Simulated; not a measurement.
# O2Sm2, PBE +U: a self-consistent calculation at fixed positions

Program: an electronic-structure code (development build), plane waves with its own PAW datasets. The cell is a crystal's, with a point defect. It was generated, and needn't be a real material.

## Input

Lengths are in Å, energies in eV and positions fractional. Keys for the starting density, mixing and convergence are left out.

```yaml
crystal:
  lattice:
    - [3.924696, -0.040113, -0.04257]
    - [-1.997087, 3.416154, -0.039194]
    - [-0.075139, -0.123263, 6.758211]
  atoms:
    - { symbol: O, position: [0.360113, 0.653173, 0.641254] }
    - { symbol: O, position: [0.670615, 0.351757, 0.382542] }
    - { symbol: Sm, position: [0.31053, 0.674532, 0.309776] }
    - { symbol: Sm, position: [0.685258, 0.367137, 0.710808] }
kpoints:
  mp_grid: { grid: [5, 5, 3], shift: [0.0, 0.5, 0.5] }
magnetization:
  spin_polarized: false
scf:
  occupations: { method: fermi_dirac }
hamiltonian:
  pseudopotentials: { kind: paw }
  xc: pbe
  hubbard:
    sites: [{ species: Sm, l: f, u_eff: 6.92 }]
    projectors: all-electron-ortho-atomic
basis:
  ecutwfc: 420
```

## Result

- Free energy: -17616.9684 eV per cell, -4404.2421 eV per atom (its zero depends on the PAW datasets)
- Energy extrapolated to zero smearing: -17616.9322 eV per cell
- Valence electrons: 44
- k-points at the start of the run: 38
- Spin: not polarised

Electrons near each atom are the smooth valence density's integral over a sphere (radii in Å: O 0.95, Sm 1.40). The spheres may overlap, only waves up to 11 Å⁻¹ are summed, and the values aren't ionic charges.

| Atom | Electrons |
|---|---|
| O 1 | 5.72 |
| O 2 | 5.72 |
| Sm 3 | 13.98 |
| Sm 4 | 14.02 |

Eigenvalues of the Hubbard occupation matrices (for one spin):

- Sm 3 4f: 0.00 0.00 0.01 0.01 0.91 0.98 0.98
- Sm 4 4f: 0.00 0.00 0.01 0.01 0.89 0.98 0.99

Long-wave Fourier components of the smooth valence density, as its integral over the cell times exp(-iG·r), in electrons:

| h k l | d, Å | Re | Im |
|---|---|---|---|
| 0 0 1 | 6.754 | -16.4 | 1.15 |
| 1 -1 0 | 3.428 | -14.0 | -1.21 |
| 0 1 0 | 3.394 | -16.8 | 1.53 |
| 0 0 2 | 3.377 | -16.4 | 2.15 |
| 1 0 0 | 3.366 | -13.0 | 0.46 |
| 0 1 -1 | 3.078 | -1.83 | 1.27 |
| 1 0 -1 | 3.059 | 15.9 | 1.44 |
| 1 -1 -1 | 3.058 | -2.64 | -2.42 |
| 1 -1 1 | 3.055 | 13.2 | 2.02 |
| 0 1 1 | 2.989 | 14.8 | -3.13 |
| 1 0 1 | 2.969 | -4.50 | -0.83 |
| 0 1 -2 | 2.438 | 7.31 | -0.80 |
| 1 0 -2 | 2.430 | 3.60 | -0.08 |
| 1 -1 -2 | 2.407 | 5.45 | 2.96 |

This state isn't known to be the ground state.
